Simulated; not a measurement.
# Tb2Ru2As2O2, a composed functional: a self-consistent calculation at fixed positions

Program: an electronic-structure code (development build), plane waves with its own PAW datasets. The cell is strained, with displaced atoms. It was generated, and needn't be a real material.

## Input

Lengths are in Å, energies in eV and positions fractional. Keys for the starting density, mixing and convergence are left out.

```yaml
crystal:
  lattice:
    - [4.079402, 0.103273, 0.021925]
    - [0.103273, 3.857502, 0.105797]
    - [0.04396, 0.212126, 7.901819]
  atoms:
    - { symbol: Tb, position: [0.240158, 0.181534, 0.171395] }
    - { symbol: Tb, position: [0.789169, 0.73965, 0.866479] }
    - { symbol: Ru, position: [0.772771, 0.280408, 0.478279] }
    - { symbol: Ru, position: [0.2294, 0.709918, 0.501966] }
    - { symbol: As, position: [0.276114, 0.285282, 0.675007] }
    - { symbol: As, position: [0.75916, 0.762465, 0.33477] }
    - { symbol: O, position: [0.671066, 0.2337, 0.008797] }
    - { symbol: O, position: [0.238695, 0.797264, 0.019957] }
kpoints:
  mp_grid: { grid: [5, 5, 3], shift: [0.0, 0.5, 0.0] }
magnetization:
  spin_polarized: false
scf:
  occupations: { method: cold, width: 0.0232 }
hamiltonian:
  pseudopotentials: { kind: paw }
  xc: { exchange: r2scan, correlation: pbesol }
basis:
  ecutwfc: 500
```

## Result

- Free energy: -42609.6439 eV per cell, -5326.2055 eV per atom (its zero depends on the PAW datasets)
- Energy extrapolated to zero smearing: -42609.6437 eV per cell
- Valence electrons: 112
- k-points at the start of the run: 38
- Spin: not polarised

Electrons near each atom are the smooth valence density's integral over a sphere (radii in Å: Tb 1.40, Ru 1.40, As 1.40, O 0.95). The spheres may overlap, only waves up to 11 Å⁻¹ are summed, and the values aren't ionic charges.

| Atom | Electrons |
|---|---|
| Tb 1 | 17.13 |
| Tb 2 | 16.80 |
| Ru 3 | 15.75 |
| Ru 4 | 15.81 |
| As 5 | 14.80 |
| As 6 | 15.10 |
| O 7 | 5.75 |
| O 8 | 5.81 |

Long-wave Fourier components of the smooth valence density, as its integral over the cell times exp(-iG·r), in electrons:

| h k l | d, Å | Re | Im |
|---|---|---|---|
| 0 0 1 | 7.893 | -11.5 | -4.86 |
| 1 0 0 | 4.075 | 4.18 | -0.92 |
| 0 0 2 | 3.946 | 11.8 | 4.00 |
| 0 1 0 | 3.849 | 0.05 | 1.05 |
| 1 0 1 | 3.634 | -2.27 | 0.57 |
| 1 0 -1 | 3.608 | -1.97 | 1.83 |
| 0 1 1 | 3.536 | 7.46 | -6.12 |
| 0 1 -1 | 3.389 | 11.2 | 10.1 |
| 1 1 0 | 2.873 | -14.1 | 3.72 |
| 1 0 2 | 2.848 | -39.0 | 9.49 |
| 0 1 2 | 2.833 | -36.1 | 2.22 |
| 1 0 -2 | 2.822 | 40.0 | 0.77 |
| 1 1 1 | 2.741 | -20.1 | -3.37 |
| 1 -1 0 | 2.729 | 13.5 | -8.91 |

This state isn't known to be the ground state.
